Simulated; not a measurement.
# Cl4Be2S4, r2SCAN50: a self-consistent calculation at fixed positions

Program: an electronic-structure code (development build), plane waves with its own PAW datasets. The cell is a known structure type with other elements put in, at an estimated volume. It was generated, and needn't be a real material.

## Input

Lengths are in Å, energies in eV and positions fractional. Keys for the starting density, mixing and convergence are left out.

```yaml
crystal:
  lattice:
    - [6.138559, 0.0, 0.0]
    - [3.069279, -5.422329, 0.0]
    - [2.35168, 0.0, -6.107211]
  atoms:
    - { symbol: Cl, position: [0.4291, 0.5846, 0.2347] }
    - { symbol: Cl, position: [0.9863, 0.5846, 0.7653] }
    - { symbol: Cl, position: [0.5709, 0.4154, 0.7653] }
    - { symbol: Cl, position: [0.0137, 0.4154, 0.2347] }
    - { symbol: Be, position: [0.1295, 0.741, 0.0] }
    - { symbol: Be, position: [0.8705, 0.259, 0.0] }
    - { symbol: S, position: [0.8532, 0.0, 0.3242] }
    - { symbol: S, position: [0.1468, 0.0, 0.6758] }
    - { symbol: S, position: [0.6559, 0.0, 0.1477] }
    - { symbol: S, position: [0.3441, 0.0, 0.8523] }
kpoints:
  mp_grid: { grid: [2, 2, 2], shift: [0, 0, 0] }
magnetization:
  spin_polarized: false
scf:
  occupations: { method: methfessel_paxton, width: 0.0121 }
hamiltonian:
  pseudopotentials: { kind: paw }
  xc: r2scan50
basis:
  ecutwfc: 500
```

## Result

The hybrid ran on the mesh above. Its free energy and density were then corrected to a 4×4×3 mesh, by adding the change that an r2SCAN run showed between the two meshes.

- Free energy: -8138.6713 eV per cell, -813.8671 eV per atom (its zero depends on the PAW datasets)
- Valence electrons: 56
- k-points at the start of the run: 6
- Spin: not polarised

Electrons near each atom are the smooth valence density's integral over a sphere (radii in Å: Cl 1.28, Be 1.31, S 1.32). The spheres may overlap, only waves up to 11 Å⁻¹ are summed, and the values aren't ionic charges.

| Atom | Electrons |
|---|---|
| Cl 1 | 6.18 |
| Cl 2 | 6.18 |
| Cl 3 | 6.18 |
| Cl 4 | 6.18 |
| Be 5 | 1.40 |
| Be 6 | 1.40 |
| S 7 | 5.33 |
| S 8 | 5.33 |
| S 9 | 5.32 |
| S 10 | 5.32 |

Long-wave Fourier components of the smooth valence density, as its integral over the cell times exp(-iG·r), in electrons:

| h k l | d, Å | Re | Im |
|---|---|---|---|
| 0 0 1 | 6.107 | 6.30 | 0.00 |
| 0 1 0 | 5.422 | -2.07 | 0.00 |
| 1 0 0 | 5.065 | 2.92 | 0.00 |
| 1 1 0 | 5.065 | 2.92 | 0.00 |
| 1 0 1 | 4.701 | 2.32 | 0.00 |
| 1 1 1 | 4.701 | 2.32 | 0.00 |
| 0 1 1 | 4.055 | -0.43 | 0.00 |
| 0 1 -1 | 4.055 | -0.43 | 0.00 |
| 1 0 -1 | 3.404 | -6.59 | 0.00 |
| 1 1 -1 | 3.404 | -6.59 | 0.00 |
| 1 0 2 | 3.084 | -1.07 | 0.00 |
| 1 1 2 | 3.084 | -1.07 | 0.00 |
| 1 2 0 | 3.057 | -1.90 | 0.00 |
| 1 -1 0 | 3.057 | -1.90 | 0.00 |

This state isn't known to be the ground state.
